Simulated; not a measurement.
# Be3C6, r2SCAN: a self-consistent calculation at fixed positions

Program: an electronic-structure code (development build), plane waves with its own PAW datasets. The cell is a known structure type with other elements put in, at an estimated volume. It was generated, and needn't be a real material.

## Input

Lengths are in Å, energies in eV and positions fractional. Keys for the starting density, mixing and convergence are left out.

```yaml
crystal:
  lattice:
    - [4.230579, 0.0, 0.0]
    - [-2.11529, 3.663792, 0.0]
    - [0.0, 0.0, 4.679086]
  atoms:
    - { symbol: Be, position: [0.47, 0.0, 0.3333] }
    - { symbol: Be, position: [0.0, 0.47, 0.66663] }
    - { symbol: Be, position: [0.53, 0.53, 0.99997] }
    - { symbol: C, position: [0.419, 0.269, 0.213] }
    - { symbol: C, position: [0.731, 0.15, 0.54633] }
    - { symbol: C, position: [0.85, 0.581, 0.87967] }
    - { symbol: C, position: [0.269, 0.419, 0.787] }
    - { symbol: C, position: [0.15, 0.731, 0.45367] }
    - { symbol: C, position: [0.581, 0.85, 0.12033] }
kpoints:
  mp_grid: { grid: [5, 5, 4], shift: [0.0, 0.0, 0.5] }
magnetization:
  spin_polarized: false
scf:
  occupations: { method: gaussian, width: 0.0168 }
  lower_state_search: "off"
hamiltonian:
  pseudopotentials: { kind: paw }
  xc: r2scan
basis:
  ecutwfc: 500
```

## Result

- Free energy: -1750.4110 eV per cell, -194.4901 eV per atom (its zero depends on the PAW datasets)
- Energy extrapolated to zero smearing: -1750.4106 eV per cell
- Valence electrons: 30
- k-points at the start of the run: 18
- Spin: not polarised

Electrons near each atom are the smooth valence density's integral over a sphere (radii in Å: Be 1.31, C 1.06). The spheres may overlap, only waves up to 11 Å⁻¹ are summed, and the values aren't ionic charges.

| Atom | Electrons |
|---|---|
| Be 1 | 6.58 |
| Be 2 | 6.58 |
| Be 3 | 6.58 |
| C 4 | 3.80 |
| C 5 | 3.80 |
| C 6 | 3.80 |
| C 7 | 3.80 |
| C 8 | 3.80 |
| C 9 | 3.80 |

Long-wave Fourier components of the smooth valence density, as its integral over the cell times exp(-iG·r), in electrons:

| h k l | d, Å | Re | Im |
|---|---|---|---|
| 0 1 0 | 3.664 | -3.29 | 0.00 |
| 1 0 0 | 3.664 | -3.29 | 0.00 |
| 1 -1 0 | 3.664 | -3.29 | 0.00 |
| 0 1 1 | 2.885 | -2.08 | -3.60 |
| 0 1 -1 | 2.885 | -3.39 | 5.88 |
| 1 0 1 | 2.885 | -3.39 | 5.88 |
| 1 0 -1 | 2.885 | -2.08 | -3.60 |
| 1 -1 1 | 2.885 | 4.16 | 0.00 |
| 1 -1 -1 | 2.885 | 6.79 | 0.00 |
| 1 1 0 | 2.115 | -1.84 | 2.73 |
| 1 -2 0 | 2.115 | -1.84 | 2.73 |
| 2 -1 0 | 2.115 | -1.84 | -2.73 |
| 0 1 2 | 1.972 | 0.06 | -0.10 |
| 0 1 -2 | 1.972 | 2.15 | 3.73 |

This state isn't known to be the ground state.
